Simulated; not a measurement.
# AsO3Br, Hartree-Fock: a self-consistent calculation at fixed positions

Program: an electronic-structure code (development build), plane waves with its own PAW datasets. The system is an isolated atom, molecule or cluster in a periodic box.

## Input

Lengths are in Å, energies in eV and positions fractional. Keys for the starting density, mixing and convergence are left out.

```yaml
crystal:
  lattice:
    - [10.044956, 0.0, 0.0]
    - [0.0, 10.044956, 0.0]
    - [0.0, 0.0, 10.044956]
  atoms:
    - { symbol: As, position: [0.5, 0.5, 0.5], spin: 0.2 }
    - { symbol: O, position: [0.592698389, 0.592698389, 0.592698389], spin: 0.2 }
    - { symbol: O, position: [0.592698389, 0.407301611, 0.407301611], spin: 0.2 }
    - { symbol: O, position: [0.407301611, 0.592698389, 0.407301611], spin: 0.2 }
    - { symbol: Br, position: [0.375477128, 0.375477128, 0.624522872], spin: 0.2 }
kpoints:
  mp_grid: { grid: [1, 1, 1], shift: [0, 0, 0] }
magnetization:
  spin_polarized: true
scf:
  occupations: { method: gaussian, width: 0.1945 }
hamiltonian:
  pseudopotentials: { kind: paw }
  xc: hf
basis:
  ecutwfc: 420
total_charge: 1
```

## Result

- Free energy: -9226.1466 eV per cell, -1845.2293 eV per atom (its zero depends on the PAW datasets)
- Energy extrapolated to zero smearing: -9226.1466 eV per cell
- Valence electrons: 39
- k-points at the start of the run: 1
- Spin: collinear
- Total spin moment of the cell: about 3.0 μB

Electrons near each atom are the smooth valence density's integral over a sphere (radii in Å: As 1.40, O 0.95, Br 1.40). The spheres may overlap, only waves up to 11 Å⁻¹ are summed, and the values aren't ionic charges. The spin moments are the program's own, from other spheres that don't overlap.

| Atom | Electrons | Spin moment, μB |
|---|---|---|
| As 1 | 17.03 | -0.02 |
| O 2 | 5.60 | 0.73 |
| O 3 | 5.60 | 0.73 |
| O 4 | 5.60 | 0.73 |
| Br 5 | 6.12 | 0.06 |

Long-wave Fourier components of the smooth valence density, as its integral over the cell times exp(-iG·r), in electrons:

| h k l | d, Å | Re | Im |
|---|---|---|---|
| 0 0 1 | 10.045 | -32.7 | 1.21 |
| 0 1 0 | 10.045 | -32.7 | -1.21 |
| 1 0 0 | 10.045 | -32.7 | -1.21 |
| 0 1 1 | 7.103 | 28.9 | -0.02 |
| 0 1 -1 | 7.103 | 26.8 | 0.70 |
| 1 0 1 | 7.103 | 28.9 | 0.02 |
| 1 0 -1 | 7.103 | 26.8 | 0.70 |
| 1 1 0 | 7.103 | 26.8 | 0.70 |
| 1 -1 0 | 7.103 | 28.9 | -0.02 |
| 1 1 1 | 5.800 | -24.6 | -4.45 |
| 1 1 -1 | 5.800 | -22.7 | 5.06 |
| 1 -1 1 | 5.800 | -24.6 | 4.45 |
| 1 -1 -1 | 5.800 | -24.6 | -4.45 |
| 0 0 2 | 5.022 | 18.6 | -0.15 |

This state isn't known to be the ground state.
